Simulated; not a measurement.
# O2NdCo2, PBE: a self-consistent calculation at fixed positions

Program: an electronic-structure code (development build), plane waves with its own PAW datasets. The cell is a known structure type with other elements put in, then strained and with its atoms displaced. It was generated, and needn't be a real material.

## Input

Lengths are in Å, energies in eV and positions fractional. Keys for the starting density, mixing and convergence are left out.

```yaml
crystal:
  lattice:
    - [0.015778, 3.815274, -0.008866]
    - [3.882589, 0.015778, -0.070623]
    - [2.037552, 1.92662, -4.701663]
  atoms:
    - { symbol: O, position: [0.327354, 0.471742, 0.231846] }
    - { symbol: O, position: [0.661068, 0.626144, 0.753783] }
    - { symbol: Nd, position: [0.985965, 0.097522, 0.037268] }
    - { symbol: Co, position: [0.822091, 0.277286, 0.466989] }
    - { symbol: Co, position: [0.235961, 0.734908, 0.500912] }
kpoints:
  mp_grid: { grid: [5, 5, 4], shift: [0.5, 0.0, 0.0] }
magnetization:
  spin_polarized: false
scf:
  occupations: { method: fermi_dirac }
  lower_state_search: "off"
hamiltonian:
  pseudopotentials: { kind: paw }
  xc: pbe
basis:
  ecutwfc: 420
```

## Result

- Free energy: -18714.2893 eV per cell, -3742.8579 eV per atom (its zero depends on the PAW datasets)
- Energy extrapolated to zero smearing: -18713.9511 eV per cell
- Valence electrons: 60
- k-points at the start of the run: 51
- Spin: not polarised

Electrons near each atom are the smooth valence density's integral over a sphere (radii in Å: O 0.95, Nd 1.40, Co 1.39). The spheres may overlap, only waves up to 11 Å⁻¹ are summed, and the values aren't ionic charges.

| Atom | Electrons |
|---|---|
| O 1 | 5.56 |
| O 2 | 5.47 |
| Nd 3 | 11.58 |
| Co 4 | 16.85 |
| Co 5 | 16.67 |

Long-wave Fourier components of the smooth valence density, as its integral over the cell times exp(-iG·r), in electrons:

| h k l | d, Å | Re | Im |
|---|---|---|---|
| 0 0 1 | 4.660 | -19.1 | -5.27 |
| 0 1 1 | 3.630 | 1.04 | -4.75 |
| 1 0 1 | 3.536 | -5.28 | -1.52 |
| 0 1 0 | 3.536 | -5.33 | -1.81 |
| 1 0 0 | 3.525 | 10.2 | -0.76 |
| 1 1 1 | 2.732 | -10.4 | -3.15 |
| 1 -1 0 | 2.710 | -12.4 | 9.49 |
| 0 1 2 | 2.470 | 10.0 | -5.26 |
| 1 0 2 | 2.414 | 8.25 | -1.45 |
| 1 0 -1 | 2.404 | 2.56 | 3.74 |
| 1 1 2 | 2.387 | 24.9 | -4.41 |
| 0 1 -1 | 2.382 | 12.2 | -3.28 |
| 1 -1 -1 | 2.366 | 20.1 | -2.53 |
| 0 0 2 | 2.330 | 17.4 | 1.68 |

This state isn't known to be the ground state.
